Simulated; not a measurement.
# In2Ge2O7, r2SCAN: a self-consistent calculation at fixed positions

Program: an electronic-structure code (development build), plane waves with its own PAW datasets. The cell is a slab in vacuum. It was generated, and needn't be a real material.

## Input

Lengths are in Å, energies in eV and positions fractional. Keys for the starting density, mixing and convergence are left out.

```yaml
crystal:
  lattice:
    - [5.652803, 0.0, 0.0]
    - [0.671633, -5.035864, 0.0]
    - [0.0, 0.0, 12.864223]
  atoms:
    - { symbol: In, position: [0.292214, 0.008871, 0.006997] }
    - { symbol: In, position: [0.495123, 0.133595, 0.271158] }
    - { symbol: Ge, position: [0.090736, 0.688823, 0.232327] }
    - { symbol: Ge, position: [0.728765, 0.44503, 0.049859] }
    - { symbol: O, position: [0.879047, 0.592677, 0.155591] }
    - { symbol: O, position: [0.178086, 0.419742, 0.324203] }
    - { symbol: O, position: [0.30999, 0.892541, 0.391122] }
    - { symbol: O, position: [0.279087, 0.869266, 0.17937] }
    - { symbol: O, position: [0.642125, 0.391256, 0.398227] }
    - { symbol: O, position: [0.544334, 0.293634, 0.122521] }
    - { symbol: O, position: [0.843666, 0.90248, 0.322941] }
kpoints:
  mp_grid: { grid: [3, 4, 1], shift: [0.5, 0.0, 0.0] }
magnetization:
  spin_polarized: false
scf:
  occupations: { method: methfessel_paxton, width: 0.0118 }
  lower_state_search: "off"
hamiltonian:
  pseudopotentials: { kind: paw }
  xc: r2scan
basis:
  ecutwfc: 500
```

## Result

- Free energy: -23793.4424 eV per cell, -2163.0402 eV per atom (its zero depends on the PAW datasets)
- Energy extrapolated to zero smearing: -23793.4425 eV per cell
- Valence electrons: 96
- k-points at the start of the run: 7
- Spin: not polarised

Electrons near each atom are the smooth valence density's integral over a sphere (radii in Å: In 1.40, Ge 1.40, O 0.95). The spheres may overlap, only waves up to 11 Å⁻¹ are summed, and the values aren't ionic charges.

| Atom | Electrons |
|---|---|
| In 1 | 11.23 |
| In 2 | 11.32 |
| Ge 3 | 14.91 |
| Ge 4 | 13.86 |
| O 5 | 5.86 |
| O 6 | 5.51 |
| O 7 | 5.21 |
| O 8 | 5.84 |
| O 9 | 5.16 |
| O 10 | 5.81 |
| O 11 | 5.41 |

Long-wave Fourier components of the smooth valence density, as its integral over the cell times exp(-iG·r), in electrons:

| h k l | d, Å | Re | Im |
|---|---|---|---|
| 0 0 1 | 12.864 | 20.4 | -62.8 |
| 0 0 2 | 6.432 | -11.1 | -3.57 |
| 1 0 0 | 5.603 | -7.11 | -6.36 |
| 1 0 1 | 5.137 | -7.06 | 2.78 |
| 1 0 -1 | 5.137 | 3.15 | 1.55 |
| 0 1 0 | 5.036 | -1.14 | 0.96 |
| 0 1 1 | 4.689 | 1.52 | -0.43 |
| 0 1 -1 | 4.689 | -8.53 | -4.80 |
| 0 0 3 | 4.288 | 16.5 | -2.15 |
| 1 0 2 | 4.225 | -2.68 | 6.38 |
| 1 0 -2 | 4.225 | -15.4 | 10.1 |
| 1 1 0 | 4.019 | 0.60 | 0.15 |
| 0 1 2 | 3.965 | 0.01 | -0.75 |
| 0 1 -2 | 3.965 | -4.04 | -21.0 |

This state isn't known to be the ground state.
